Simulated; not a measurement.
# K4Sc2F11Na2, a composed functional: a self-consistent calculation at fixed positions

Program: an electronic-structure code (development build), plane waves with its own PAW datasets. The cell is a crystal's, with a point defect. It was generated, and needn't be a real material.

## Input

Lengths are in Å, energies in eV and positions fractional. Keys for the starting density, mixing and convergence are left out.

```yaml
crystal:
  lattice:
    - [-4.265446, -0.019555, 4.268156]
    - [4.345982, 0.011195, 4.348692]
    - [0.03075, 8.367228, -0.00836]
  atoms:
    - { symbol: K, position: [0.951955, 0.503014, 0.227569] }
    - { symbol: K, position: [0.506501, 0.992595, 0.744157] }
    - { symbol: K, position: [0.000586, 0.496252, 0.7739] }
    - { symbol: K, position: [0.505004, 0.034721, 0.26807] }
    - { symbol: Sc, position: [0.004123, 0.987553, 0.00168] }
    - { symbol: Sc, position: [0.494898, 0.496017, 0.488336] }
    - { symbol: F, position: [0.267192, 0.696718, 0.532021] }
    - { symbol: F, position: [0.776245, 0.231767, 0.997014] }
    - { symbol: F, position: [0.97208, 0.996124, 0.23432] }
    - { symbol: F, position: [0.517394, 0.499131, 0.744907] }
    - { symbol: F, position: [0.219722, 0.761598, 0.9973] }
    - { symbol: F, position: [0.994257, 0.963419, 0.758646] }
    - { symbol: F, position: [0.500105, 0.518216, 0.260268] }
    - { symbol: F, position: [0.244219, 0.228889, 0.005745] }
    - { symbol: F, position: [0.740299, 0.738838, 0.517406] }
    - { symbol: F, position: [0.303026, 0.251694, 0.508494] }
    - { symbol: F, position: [0.792665, 0.758662, 0.022014] }
    - { symbol: Na, position: [0.96748, 0.018204, 0.494564] }
    - { symbol: Na, position: [0.504493, 0.506225, 0.011631] }
kpoints:
  mp_grid: { grid: [3, 3, 2], shift: [0.5, 0.0, 0.5] }
magnetization:
  spin_polarized: false
scf:
  occupations: { method: fermi_dirac, width: 0.0154 }
  lower_state_search: "off"
hamiltonian:
  pseudopotentials: { kind: paw }
  xc: { exchange: { rpw86: 0.18, b88: 0.82 }, correlation: pbe }
basis:
  ecutwfc: 420
```

## Result

- Free energy: -22391.6254 eV per cell, -1178.5066 eV per atom (its zero depends on the PAW datasets)
- Energy extrapolated to zero smearing: -22391.6219 eV per cell
- Valence electrons: 153
- k-points at the start of the run: 9
- Spin: not polarised

Electrons near each atom are the smooth valence density's integral over a sphere (radii in Å: K 1.40, Sc 1.40, F 0.96, Na 1.40). The spheres may overlap, only waves up to 11 Å⁻¹ are summed, and the values aren't ionic charges.

| Atom | Electrons |
|---|---|
| K 1 | 7.84 |
| K 2 | 7.81 |
| K 3 | 7.82 |
| K 4 | 7.82 |
| Sc 5 | 10.54 |
| Sc 6 | 10.40 |
| F 7 | 6.74 |
| F 8 | 6.73 |
| F 9 | 6.75 |
| F 10 | 6.71 |
| F 11 | 6.76 |
| F 12 | 6.72 |
| F 13 | 6.76 |
| F 14 | 6.72 |
| F 15 | 6.71 |
| F 16 | 6.74 |
| F 17 | 6.77 |
| Na 18 | 8.41 |
| Na 19 | 8.51 |

Long-wave Fourier components of the smooth valence density, as its integral over the cell times exp(-iG·r), in electrons:

| h k l | d, Å | Re | Im |
|---|---|---|---|
| 0 0 1 | 8.367 | 8.46 | 0.02 |
| 0 1 0 | 6.148 | -0.69 | 7.33 |
| 1 0 0 | 6.034 | 0.54 | -0.13 |
| 0 1 1 | 4.963 | 2.00 | -3.50 |
| 0 1 -1 | 4.946 | 8.08 | -3.95 |
| 1 0 -1 | 4.909 | 9.75 | 4.00 |
| 1 0 1 | 4.879 | 17.3 | 5.32 |
| 1 1 0 | 4.308 | 24.7 | 6.33 |
| 1 -1 0 | 4.305 | 36.9 | -2.38 |
| 0 0 2 | 4.184 | 23.7 | -4.90 |
| 1 -1 -1 | 3.839 | -5.58 | -2.34 |
| 1 1 -1 | 3.833 | 6.38 | -2.23 |
| 1 1 1 | 3.827 | 5.26 | -3.04 |
| 1 -1 1 | 3.817 | -7.03 | -8.65 |

This state isn't known to be the ground state.
